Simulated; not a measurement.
# Cs2Ag6Se4, a composed functional: a self-consistent calculation at fixed positions

Program: an electronic-structure code (development build), plane waves with its own PAW datasets. The cell is strained, with displaced atoms. It was generated, and needn't be a real material.

## Input

Lengths are in Å, energies in eV and positions fractional. Keys for the starting density, mixing and convergence are left out.

```yaml
crystal:
  lattice:
    - [-0.025483, 4.286764, -0.062174]
    - [8.442275, -2.191416, 0.137481]
    - [3.41512, 0.0975, -8.385471]
  atoms:
    - { symbol: Cs, position: [0.083052, 0.239281, 0.94581] }
    - { symbol: Cs, position: [0.794174, 0.752303, 0.04507] }
    - { symbol: Ag, position: [0.595763, 0.208929, 0.354445] }
    - { symbol: Ag, position: [0.430387, 0.815741, 0.618774] }
    - { symbol: Se, position: [0.581714, 0.025169, 0.764764] }
    - { symbol: Se, position: [0.42473, 0.929508, 0.19397] }
    - { symbol: Ag, position: [0.062024, 0.15339, 0.645125] }
    - { symbol: Ag, position: [0.921297, 0.859626, 0.405778] }
    - { symbol: Se, position: [0.188614, 0.360019, 0.335235] }
    - { symbol: Se, position: [0.878745, 0.621168, 0.663452] }
    - { symbol: Ag, position: [0.721244, 0.362545, 0.537005] }
    - { symbol: Ag, position: [0.338765, 0.627553, 0.444089] }
kpoints:
  mp_grid: { grid: [5, 3, 2], shift: [0.0, 0.0, 0.5] }
magnetization:
  spin_polarized: false
scf:
  occupations: { method: methfessel_paxton, width: 0.266 }
  lower_state_search: "off"
hamiltonian:
  pseudopotentials: { kind: paw }
  xc: { exchange: rpbe, correlation: pbe }
basis:
  ecutwfc: 420
```

## Result

- Free energy: -78853.3006 eV per cell, -6571.1084 eV per atom (its zero depends on the PAW datasets)
- Energy extrapolated to zero smearing: -78853.3039 eV per cell
- Valence electrons: 196
- k-points at the start of the run: 15
- Spin: not polarised

Electrons near each atom are the smooth valence density's integral over a sphere (radii in Å: Cs 1.40, Ag 1.40, Se 1.40). The spheres may overlap, only waves up to 11 Å⁻¹ are summed, and the values aren't ionic charges.

| Atom | Electrons |
|---|---|
| Cs 1 | 6.73 |
| Cs 2 | 6.76 |
| Ag 3 | 18.21 |
| Ag 4 | 18.22 |
| Se 5 | 15.48 |
| Se 6 | 15.05 |
| Ag 7 | 18.47 |
| Ag 8 | 18.15 |
| Se 9 | 15.19 |
| Se 10 | 15.13 |
| Ag 11 | 18.20 |
| Ag 12 | 18.11 |

Long-wave Fourier components of the smooth valence density, as the integral over the cell of the density times exp(-iG·r), in electrons:

| h k l | d, Å | Re | Im |
|---|---|---|---|
| 0 0 1 | 8.425 | -78.6 | 1.28 |
| 0 1 0 | 7.846 | 17.9 | 0.44 |
| 0 1 1 | 7.204 | 12.4 | 5.51 |
| 0 1 -1 | 4.915 | 19.1 | -5.12 |
| 0 1 2 | 4.452 | -9.50 | 1.03 |
| 0 0 2 | 4.213 | -2.67 | -3.83 |
| 0 2 1 | 4.191 | 52.8 | 2.63 |
| 1 -1 0 | 4.157 | -21.5 | 11.0 |
| 1 0 0 | 4.112 | -12.7 | 5.30 |
| 0 2 0 | 3.923 | -24.5 | 9.24 |
| 1 0 1 | 3.888 | -14.6 | 7.33 |
| 1 -1 -1 | 3.835 | 8.81 | 3.02 |
| 1 -1 1 | 3.629 | 4.33 | -3.70 |
| 0 2 2 | 3.602 | -29.8 | 3.92 |

This state isn't known to be the ground state.
